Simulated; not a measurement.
# Cl6MnCs2Na, PBE: a self-consistent calculation at fixed positions

Program: an electronic-structure code (development build), plane waves with its own PAW datasets. The cell is a known structure type with other elements put in, then strained and with its atoms displaced. It was generated, and needn't be a real material.

## Input

Lengths are in Å, energies in eV and positions fractional. Keys for the starting density, mixing and convergence are left out.

```yaml
crystal:
  lattice:
    - [0.065657, 7.022236, 0.014475]
    - [6.901571, 0.065657, 0.041451]
    - [3.453271, 3.53335, -5.050462]
  atoms:
    - { symbol: Cl, position: [0.21471, 0.238168, 0.553286] }
    - { symbol: Cl, position: [0.752902, 0.763373, 0.470417] }
    - { symbol: Mn, position: [0.014884, 0.049905, 0.951443] }
    - { symbol: Cs, position: [0.74298, 0.233506, 0.483692] }
    - { symbol: Cs, position: [0.256981, 0.705491, 0.534306] }
    - { symbol: Cl, position: [0.212186, 0.239816, 0.018107] }
    - { symbol: Cl, position: [0.207726, 0.730626, 0.047026] }
    - { symbol: Cl, position: [0.769921, 0.771305, 0.988771] }
    - { symbol: Cl, position: [0.77697, 0.193742, 0.999012] }
    - { symbol: Na, position: [0.490824, 0.514394, 0.981952] }
kpoints:
  mp_grid: { grid: [3, 3, 4], shift: [0.5, 0.0, 0.0] }
magnetization:
  spin_polarized: false
scf:
  occupations: { method: cold, width: 0.0283 }
  lower_state_search: "off"
hamiltonian:
  pseudopotentials: { kind: paw }
  xc: pbe
basis:
  ecutwfc: 420
```

## Result

- Free energy: -23215.5549 eV per cell, -2321.5555 eV per atom (its zero depends on the PAW datasets)
- Energy extrapolated to zero smearing: -23215.5545 eV per cell
- Valence electrons: 84
- k-points at the start of the run: 19
- Spin: not polarised

Electrons near each atom are the smooth valence density's integral over a sphere (radii in Å: Cl 1.28, Mn 1.40, Cs 1.40, Na 1.40). The spheres may overlap, only waves up to 11 Å⁻¹ are summed, and the values aren't ionic charges.

| Atom | Electrons |
|---|---|
| Cl 1 | 6.41 |
| Cl 2 | 6.24 |
| Mn 3 | 15.40 |
| Cs 4 | 6.71 |
| Cs 5 | 6.72 |
| Cl 6 | 6.28 |
| Cl 7 | 6.24 |
| Cl 8 | 6.24 |
| Cl 9 | 6.56 |
| Na 10 | 8.40 |

Long-wave Fourier components of the smooth valence density, as its integral over the cell times exp(-iG·r), in electrons:

| h k l | d, Å | Re | Im |
|---|---|---|---|
| 1 0 0 | 5.786 | 10.7 | -1.28 |
| 1 0 1 | 5.765 | 11.1 | 1.07 |
| 0 1 0 | 5.739 | 6.91 | -3.00 |
| 0 1 1 | 5.676 | 9.58 | -0.26 |
| 0 0 1 | 5.078 | 19.5 | 4.43 |
| 1 1 1 | 4.968 | 20.0 | -0.47 |
| 1 -1 0 | 4.876 | 20.4 | 10.2 |
| 1 1 0 | 3.572 | 16.7 | -1.83 |
| 1 1 2 | 3.531 | 17.2 | 4.86 |
| 1 -1 1 | 3.527 | 16.0 | 8.84 |
| 2 0 1 | 3.511 | 17.6 | 3.33 |
| 1 -1 -1 | 3.507 | 18.7 | -1.96 |
| 0 2 1 | 3.450 | 17.4 | -4.07 |
| 1 0 -1 | 3.054 | 4.08 | -3.62 |

This state isn't known to be the ground state.
